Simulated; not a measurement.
# Cu2O4Cs2, r2SCAN +U: a self-consistent calculation at fixed positions

Program: an electronic-structure code (development build), plane waves with its own PAW datasets. The cell matches entry 1527507 of the Crystallography Open Database, at 0.988 times its volume per atom.

## Input

Lengths are in Å, energies in eV and positions fractional. Keys for the starting density, mixing and convergence are left out.

```yaml
crystal:
  lattice:
    - [2.59920238, 6.06978487, 0.0]
    - [2.59920238, -6.06978487, 0.0]
    - [0.0, 0.0, -5.40753599]
  atoms:
    - { symbol: Cu, position: [0.0, 0.0, 0.75] }
    - { symbol: Cu, position: [0.0, 0.0, 0.25] }
    - { symbol: O, position: [0.103, 0.897, 0.0] }
    - { symbol: O, position: [0.897, 0.103, 0.5] }
    - { symbol: O, position: [0.897, 0.103, 0.0] }
    - { symbol: O, position: [0.103, 0.897, 0.5] }
    - { symbol: Cs, position: [0.319, 0.681, 0.75] }
    - { symbol: Cs, position: [0.681, 0.319, 0.25] }
kpoints:
  mp_grid: { grid: [4, 4, 4], shift: [0.5, 0.5, 0.0] }
magnetization:
  spin_polarized: true
scf:
  occupations: { method: gaussian, width: 0.0129 }
hamiltonian:
  pseudopotentials: { kind: paw }
  xc: r2scan
  hubbard:
    projectors: all-electron-ortho-atomic
    sites: [{ species: Cu, l: d, u_eff: 3.48 }]
basis:
  ecutwfc: 500
```

## Result

- Free energy: -26905.3882 eV per cell, -3363.1735 eV per atom (its zero depends on the PAW datasets)
- Energy extrapolated to zero smearing: -26905.3882 eV per cell
- Valence electrons: 80
- k-points at the start of the run: 18
- Spin: collinear, with every site's spin moment under 0.01 μB

Electrons near each atom are the smooth valence density's integral over a sphere (radii in Å: Cu 1.40, O 0.95, Cs 1.40). The spheres may overlap, only waves up to 11 Å⁻¹ are summed, and the values aren't ionic charges.

| Atom | Electrons |
|---|---|
| Cu 1 | 19.83 |
| Cu 2 | 19.83 |
| O 3 | 5.63 |
| O 4 | 5.63 |
| O 5 | 5.63 |
| O 6 | 5.63 |
| Cs 7 | 6.69 |
| Cs 8 | 6.69 |

Long-wave Fourier components of the smooth valence density, as its integral over the cell times exp(-iG·r), in electrons:

| h k l | d, Å | Re | Im |
|---|---|---|---|
| 1 -1 0 | 6.070 | 32.6 | 0.00 |
| 0 1 0 | 4.779 | 46.3 | 0.00 |
| 1 0 0 | 4.779 | 46.3 | 0.00 |
| 1 -1 1 | 4.038 | -7.30 | 0.00 |
| 1 -1 -1 | 4.038 | 7.30 | 0.00 |
| 0 1 1 | 3.581 | -7.42 | 0.00 |
| 0 1 -1 | 3.581 | 7.42 | 0.00 |
| 1 0 1 | 3.581 | 7.42 | 0.00 |
| 1 0 -1 | 3.581 | -7.42 | 0.00 |
| 1 -2 0 | 3.193 | 29.2 | 0.00 |
| 2 -1 0 | 3.193 | 29.2 | 0.00 |
| 2 -2 0 | 3.035 | 12.2 | 0.00 |
| 1 -2 1 | 2.750 | -1.30 | 0.00 |
| 1 -2 -1 | 2.750 | 1.30 | 0.00 |

This state isn't known to be the ground state.
